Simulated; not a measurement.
# S4Br2O, a composed functional: a self-consistent calculation at fixed positions

Program: an electronic-structure code (development build), plane waves with its own PAW datasets. The cell is a crystal's, with a point defect. It was generated, and needn't be a real material.

## Input

Lengths are in Å, energies in eV and positions fractional. Keys for the starting density, mixing and convergence are left out.

```yaml
crystal:
  lattice:
    - [-0.013143, 4.521315, 0.01965]
    - [4.531575, -0.013143, 0.019035]
    - [2.228643, 2.222525, -7.322217]
  atoms:
    - { symbol: S, position: [0.483237, 0.998391, 0.989396] }
    - { symbol: Br, position: [0.963015, 0.489336, 0.974158] }
    - { symbol: S, position: [0.138334, 0.086146, 0.73742] }
    - { symbol: S, position: [0.904742, 0.86152, 0.305814] }
    - { symbol: O, position: [0.97582, 0.016488, 0.994402] }
    - { symbol: Br, position: [0.291139, 0.318074, 0.313797] }
    - { symbol: S, position: [0.683468, 0.680415, 0.668202] }
kpoints:
  mp_grid: { grid: [4, 4, 3], shift: [0.0, 0.0, 0.5] }
magnetization:
  spin_polarized: false
scf:
  occupations: { method: fermi_dirac, width: 0.0144 }
  lower_state_search: "off"
hamiltonian:
  pseudopotentials: { kind: paw }
  xc: { exchange: r2scan, correlation: pbe }
basis:
  ecutwfc: 500
```

## Result

- Free energy: -9764.8221 eV per cell, -1394.9746 eV per atom (its zero depends on the PAW datasets)
- Energy extrapolated to zero smearing: -9764.8203 eV per cell
- Valence electrons: 44
- k-points at the start of the run: 26
- Spin: not polarised

Electrons near each atom are the smooth valence density's integral over a sphere (radii in Å: S 1.32, Br 1.40, O 0.95). The spheres may overlap, only waves up to 11 Å⁻¹ are summed, and the values aren't ionic charges.

| Atom | Electrons |
|---|---|
| S 1 | 4.92 |
| Br 2 | 5.98 |
| S 3 | 4.97 |
| S 4 | 4.81 |
| O 5 | 5.51 |
| Br 6 | 5.86 |
| S 7 | 4.79 |

Long-wave Fourier components of the smooth valence density, as its integral over the cell times exp(-iG·r), in electrons:

| h k l | d, Å | Re | Im |
|---|---|---|---|
| 0 0 1 | 7.341 | 9.57 | 0.78 |
| 0 1 0 | 4.340 | 6.65 | -0.35 |
| 1 0 0 | 4.332 | 8.26 | -0.19 |
| 0 1 1 | 4.320 | 2.83 | -0.86 |
| 1 0 1 | 4.310 | 2.88 | 0.50 |
| 0 0 2 | 3.671 | 1.37 | 3.36 |
| 0 1 -1 | 3.339 | 5.88 | -2.12 |
| 1 0 -1 | 3.335 | 6.19 | 0.80 |
| 0 1 2 | 3.311 | 4.83 | 0.45 |
| 1 0 2 | 3.307 | 4.96 | 5.39 |
| 1 -1 0 | 3.210 | 9.28 | -0.78 |
| 1 1 1 | 3.191 | 9.39 | -1.14 |
| 1 -1 -1 | 2.941 | -4.67 | 1.22 |
| 1 -1 1 | 2.941 | -3.36 | -0.25 |

This state isn't known to be the ground state.
